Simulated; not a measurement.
# Pt4Sn4Zr4, r2SCAN: a self-consistent calculation at fixed positions

Program: an electronic-structure code (development build), plane waves with its own PAW datasets. The cell is a slab in vacuum. It was generated, and needn't be a real material.

## Input

Lengths are in Å, energies in eV and positions fractional. Keys for the starting density, mixing and convergence are left out.

```yaml
crystal:
  lattice:
    - [4.400412, 0.0, 0.0]
    - [2.184834, 3.798792, 0.0]
    - [0.0, 0.0, 24.043733]
  atoms:
    - { symbol: Pt, position: [0.53019, 0.539269, 0.018825] }
    - { symbol: Pt, position: [0.88145, 0.86765, 0.167065] }
    - { symbol: Pt, position: [0.210317, 0.190438, 0.317523] }
    - { symbol: Pt, position: [0.533741, 0.533365, 0.467066] }
    - { symbol: Sn, position: [0.196112, 0.198133, 0.094572] }
    - { symbol: Sn, position: [0.535153, 0.550566, 0.24219] }
    - { symbol: Sn, position: [0.865716, 0.882378, 0.396095] }
    - { symbol: Sn, position: [0.196492, 0.213683, 0.542407] }
    - { symbol: Zr, position: [0.530246, 0.547467, 0.128304] }
    - { symbol: Zr, position: [0.878589, 0.87326, 0.282434] }
    - { symbol: Zr, position: [0.199761, 0.208384, 0.429236] }
    - { symbol: Zr, position: [0.525599, 0.542589, 0.578933] }
kpoints:
  mp_grid: { grid: [5, 5, 1], shift: [0.0, 0.0, 0.0] }
magnetization:
  spin_polarized: false
scf:
  occupations: { method: fermi_dirac }
  lower_state_search: "off"
hamiltonian:
  pseudopotentials: { kind: paw }
  xc: r2scan
basis:
  ecutwfc: 500
```

## Result

- Free energy: -91079.3055 eV per cell, -7589.9421 eV per atom (its zero depends on the PAW datasets)
- Energy extrapolated to zero smearing: -91079.1817 eV per cell
- Valence electrons: 176
- k-points at the start of the run: 13
- Spin: not polarised

Electrons near each atom are the smooth valence density's integral over a sphere (radii in Å: Pt 1.40, Sn 1.40, Zr 1.40). The spheres may overlap, only waves up to 11 Å⁻¹ are summed, and the values aren't ionic charges.

| Atom | Electrons |
|---|---|
| Pt 1 | 16.78 |
| Pt 2 | 17.14 |
| Pt 3 | 17.18 |
| Pt 4 | 17.17 |
| Sn 5 | 12.41 |
| Sn 6 | 12.55 |
| Sn 7 | 12.62 |
| Sn 8 | 12.65 |
| Zr 9 | 10.46 |
| Zr 10 | 10.41 |
| Zr 11 | 10.47 |
| Zr 12 | 10.10 |

Long-wave Fourier components of the smooth valence density, as its integral over the cell times exp(-iG·r), in electrons:

| h k l | d, Å | Re | Im |
|---|---|---|---|
| 0 0 1 | 24.044 | -25.7 | -83.5 |
| 0 0 2 | 12.022 | 21.9 | -14.2 |
| 0 0 3 | 8.015 | -12.6 | -11.0 |
| 0 0 4 | 6.011 | 4.76 | -13.8 |
| 0 0 5 | 4.809 | -0.84 | -0.24 |
| 0 0 6 | 4.007 | -3.53 | 12.3 |
| 1 0 0 | 3.814 | -16.1 | -6.94 |
| 1 1 0 | 3.801 | 12.4 | -15.0 |
| 0 1 0 | 3.799 | -15.5 | -3.44 |
| 1 0 1 | 3.767 | -1.37 | 3.50 |
| 1 0 -1 | 3.767 | -7.99 | 17.1 |
| 1 1 1 | 3.755 | 16.7 | 4.48 |
| 1 1 -1 | 3.755 | 4.84 | 3.31 |
| 0 1 1 | 3.752 | 0.54 | 3.89 |

This state isn't known to be the ground state.
